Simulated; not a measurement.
# CaMg2Sb2, a composed functional: a self-consistent calculation at fixed positions

Program: an electronic-structure code (development build), plane waves with its own PAW datasets. The cell is strained, with displaced atoms. It was generated, and needn't be a real material.

## Input

Lengths are in Å, energies in eV and positions fractional. Keys for the starting density, mixing and convergence are left out.

```yaml
crystal:
  lattice:
    - [4.810104, -0.025424, -0.014451]
    - [-2.42707, 4.140555, -0.009221]
    - [-0.023506, -0.03089, 7.777051]
  atoms:
    - { symbol: Ca, position: [0.000485, 0.996071, 0.998538] }
    - { symbol: Mg, position: [0.334009, 0.664054, 0.629896] }
    - { symbol: Mg, position: [0.65556, 0.32908, 0.368155] }
    - { symbol: Sb, position: [0.327934, 0.676884, 0.24412] }
    - { symbol: Sb, position: [0.680632, 0.338027, 0.746853] }
kpoints:
  mp_grid: { grid: [4, 4, 3], shift: [0.5, 0.5, 0.5] }
magnetization:
  spin_polarized: false
scf:
  occupations: { method: fermi_dirac }
  lower_state_search: "off"
hamiltonian:
  pseudopotentials: { kind: paw }
  xc: { exchange: r2scan, correlation: pbe }
basis:
  ecutwfc: 500
```

## Result

- Free energy: -18676.6476 eV per cell, -3735.3295 eV per atom (its zero depends on the PAW datasets)
- Energy extrapolated to zero smearing: -18676.6476 eV per cell
- Valence electrons: 60
- k-points at the start of the run: 24
- Spin: not polarised

Electrons near each atom are the smooth valence density's integral over a sphere (radii in Å: Ca 1.40, Mg 1.40, Sb 1.40). The spheres may overlap, only waves up to 11 Å⁻¹ are summed, and the values aren't ionic charges.

| Atom | Electrons |
|---|---|
| Ca 1 | 8.26 |
| Mg 2 | 8.77 |
| Mg 3 | 8.77 |
| Sb 4 | 13.22 |
| Sb 5 | 13.23 |

Long-wave Fourier components of the smooth valence density, as the integral over the cell of the density times exp(-iG·r), in electrons:

| h k l | d, Å | Re | Im |
|---|---|---|---|
| 0 0 1 | 7.777 | -3.53 | 0.01 |
| 1 -1 0 | 4.175 | -13.4 | -0.54 |
| 1 0 0 | 4.137 | -11.6 | -0.02 |
| 0 1 0 | 4.128 | -11.9 | 0.52 |
| 0 0 2 | 3.888 | -16.1 | -1.12 |
| 1 -1 -1 | 3.680 | 3.89 | -0.02 |
| 1 -1 1 | 3.677 | 18.5 | 0.62 |
| 1 0 -1 | 3.666 | 21.0 | -1.21 |
| 0 1 -1 | 3.658 | 3.01 | 1.71 |
| 1 0 1 | 3.638 | 2.69 | 0.59 |
| 0 1 1 | 3.634 | 19.8 | -0.25 |
| 1 -1 -2 | 2.847 | 3.06 | -0.58 |
| 1 0 -2 | 2.846 | 25.2 | -0.51 |
| 1 -1 2 | 2.844 | 27.6 | 1.00 |

This state isn't known to be the ground state.
